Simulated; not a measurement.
# Mg4Gd2, a composed functional: a self-consistent calculation at fixed positions

Program: an electronic-structure code (development build), plane waves with its own PAW datasets. The cell matches entry 1523326 of the Crystallography Open Database, at 1.037 times its volume per atom.

## Input

Lengths are in Å, energies in eV and positions fractional. Keys for the starting density, mixing and convergence are left out.

```yaml
crystal:
  lattice:
    - [0.0, 4.32677541, 4.32677541]
    - [4.32677541, 0.0, 4.32677541]
    - [4.32677541, 4.32677541, 0.0]
  atoms:
    - { symbol: Mg, position: [0.625, 0.625, 0.625] }
    - { symbol: Mg, position: [0.125, 0.625, 0.625] }
    - { symbol: Mg, position: [0.625, 0.625, 0.125] }
    - { symbol: Mg, position: [0.625, 0.125, 0.625] }
    - { symbol: Gd, position: [0.0, 0.0, 0.0] }
    - { symbol: Gd, position: [0.25, 0.25, 0.25] }
kpoints:
  mp_grid: { grid: [4, 4, 4], shift: [0.0, 0.0, 0.0] }
magnetization:
  spin_polarized: false
scf:
  occupations: { method: fermi_dirac }
  lower_state_search: "off"
hamiltonian:
  pseudopotentials: { kind: paw }
  xc: { exchange: slater, correlation: pbe }
basis:
  ecutwfc: 420
```

## Result

- Free energy: -25650.6988 eV per cell, -4275.1165 eV per atom (its zero depends on the PAW datasets)
- Energy extrapolated to zero smearing: -25649.7940 eV per cell
- Valence electrons: 76
- k-points at the start of the run: 8
- Spin: not polarised

Electrons near each atom are the smooth valence density's integral over a sphere (radii in Å: Mg 1.40, Gd 1.40). The spheres may overlap, only waves up to 11 Å⁻¹ are summed, and the values aren't ionic charges.

| Atom | Electrons |
|---|---|
| Mg 1 | 8.93 |
| Mg 2 | 8.93 |
| Mg 3 | 8.93 |
| Mg 4 | 8.93 |
| Gd 5 | 15.76 |
| Gd 6 | 15.76 |

Long-wave Fourier components of the smooth valence density, as its integral over the cell times exp(-iG·r), in electrons:

| h k l | d, Å | Re | Im |
|---|---|---|---|
| 0 0 1 | 4.996 | 2.24 | -2.24 |
| 0 1 0 | 4.996 | 2.24 | -2.24 |
| 1 0 0 | 4.996 | 2.24 | -2.24 |
| 1 1 1 | 4.996 | 2.24 | 2.24 |
| 0 1 -1 | 3.059 | 21.3 | 0.00 |
| 1 0 -1 | 3.059 | 21.3 | 0.00 |
| 1 1 2 | 3.059 | 21.3 | 0.00 |
| 1 2 1 | 3.059 | 21.3 | 0.00 |
| 1 -1 0 | 3.059 | 21.3 | 0.00 |
| 2 1 1 | 3.059 | 21.3 | 0.00 |
| 0 1 2 | 2.609 | 18.6 | 18.6 |
| 0 2 1 | 2.609 | 18.6 | 18.6 |
| 1 0 2 | 2.609 | 18.6 | 18.6 |
| 1 1 -1 | 2.609 | 18.6 | -18.6 |

This state isn't known to be the ground state.
